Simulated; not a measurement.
# Ba3Ag3O6, a composed functional: a self-consistent calculation at fixed positions

Program: an electronic-structure code (development build), plane waves with its own PAW datasets. The cell is a known structure type with other elements put in, then strained and with its atoms displaced. It was generated, and needn't be a real material.

## Input

Lengths are in Å, energies in eV and positions fractional. Keys for the starting density, mixing and convergence are left out.

```yaml
crystal:
  lattice:
    - [3.010318, 5.25925, -0.096791]
    - [-3.153516, 5.341925, -0.05125]
    - [-0.051535, -0.09672, 7.133426]
  atoms:
    - { symbol: Ba, position: [0.665019, 0.333055, 0.825023] }
    - { symbol: Ba, position: [0.983126, 0.661548, 0.15076] }
    - { symbol: Ba, position: [0.328086, 0.040306, 0.494114] }
    - { symbol: Ag, position: [0.511045, 0.486378, 0.327648] }
    - { symbol: Ag, position: [0.016985, 0.50487, 0.668904] }
    - { symbol: Ag, position: [0.489357, 0.022403, 0.008731] }
    - { symbol: O, position: [0.424015, 0.784378, 0.142937] }
    - { symbol: O, position: [0.825101, 0.383734, 0.466849] }
    - { symbol: O, position: [0.792474, 0.802379, 0.815352] }
    - { symbol: O, position: [0.178828, 0.211024, 0.856813] }
    - { symbol: O, position: [0.229147, 0.597728, 0.524349] }
    - { symbol: O, position: [0.576716, 0.194206, 0.164256] }
kpoints:
  mp_grid: { grid: [4, 4, 3], shift: [0.5, 0.0, 0.5] }
magnetization:
  spin_polarized: false
scf:
  occupations: { method: fermi_dirac }
  lower_state_search: "off"
hamiltonian:
  pseudopotentials: { kind: paw }
  xc:
    exchange: { pbe: { weight: 1.0, kappa: 1.285, mu: 0.2116 } }
    correlation: pbesol
basis:
  ecutwfc: 420
```

## Result

- Free energy: -44085.7154 eV per cell, -3673.8096 eV per atom (its zero depends on the PAW datasets)
- Energy extrapolated to zero smearing: -44085.6059 eV per cell
- Valence electrons: 123
- k-points at the start of the run: 24
- Spin: not polarised

Electrons near each atom are the smooth valence density's integral over a sphere (radii in Å: Ba 1.40, Ag 1.40, O 0.95). The spheres may overlap, only waves up to 11 Å⁻¹ are summed, and the values aren't ionic charges.

| Atom | Electrons |
|---|---|
| Ba 1 | 7.38 |
| Ba 2 | 7.40 |
| Ba 3 | 7.39 |
| Ag 4 | 18.60 |
| Ag 5 | 18.63 |
| Ag 6 | 19.08 |
| O 7 | 5.60 |
| O 8 | 5.63 |
| O 9 | 5.62 |
| O 10 | 5.64 |
| O 11 | 5.61 |
| O 12 | 5.77 |

Long-wave Fourier components of the smooth valence density, as its integral over the cell times exp(-iG·r), in electrons:

| h k l | d, Å | Re | Im |
|---|---|---|---|
| 0 0 1 | 7.131 | 2.11 | -0.72 |
| 0 1 0 | 5.391 | -19.5 | -5.41 |
| 1 1 0 | 5.298 | -20.8 | 3.36 |
| 1 0 0 | 5.264 | -18.9 | -1.34 |
| 1 1 -1 | 4.310 | -18.0 | 32.7 |
| 0 1 -1 | 4.302 | 28.2 | 0.90 |
| 0 1 1 | 4.298 | 37.3 | -0.49 |
| 1 0 -1 | 4.291 | -16.7 | -24.9 |
| 1 1 1 | 4.197 | -17.1 | -21.2 |
| 1 0 1 | 4.182 | -17.9 | 37.0 |
| 0 0 2 | 3.565 | 0.41 | -2.35 |
| 1 2 0 | 3.101 | -25.0 | -7.70 |
| 1 -1 0 | 3.081 | -21.4 | -10.1 |
| 2 1 0 | 3.029 | -22.3 | 8.40 |

This state isn't known to be the ground state.
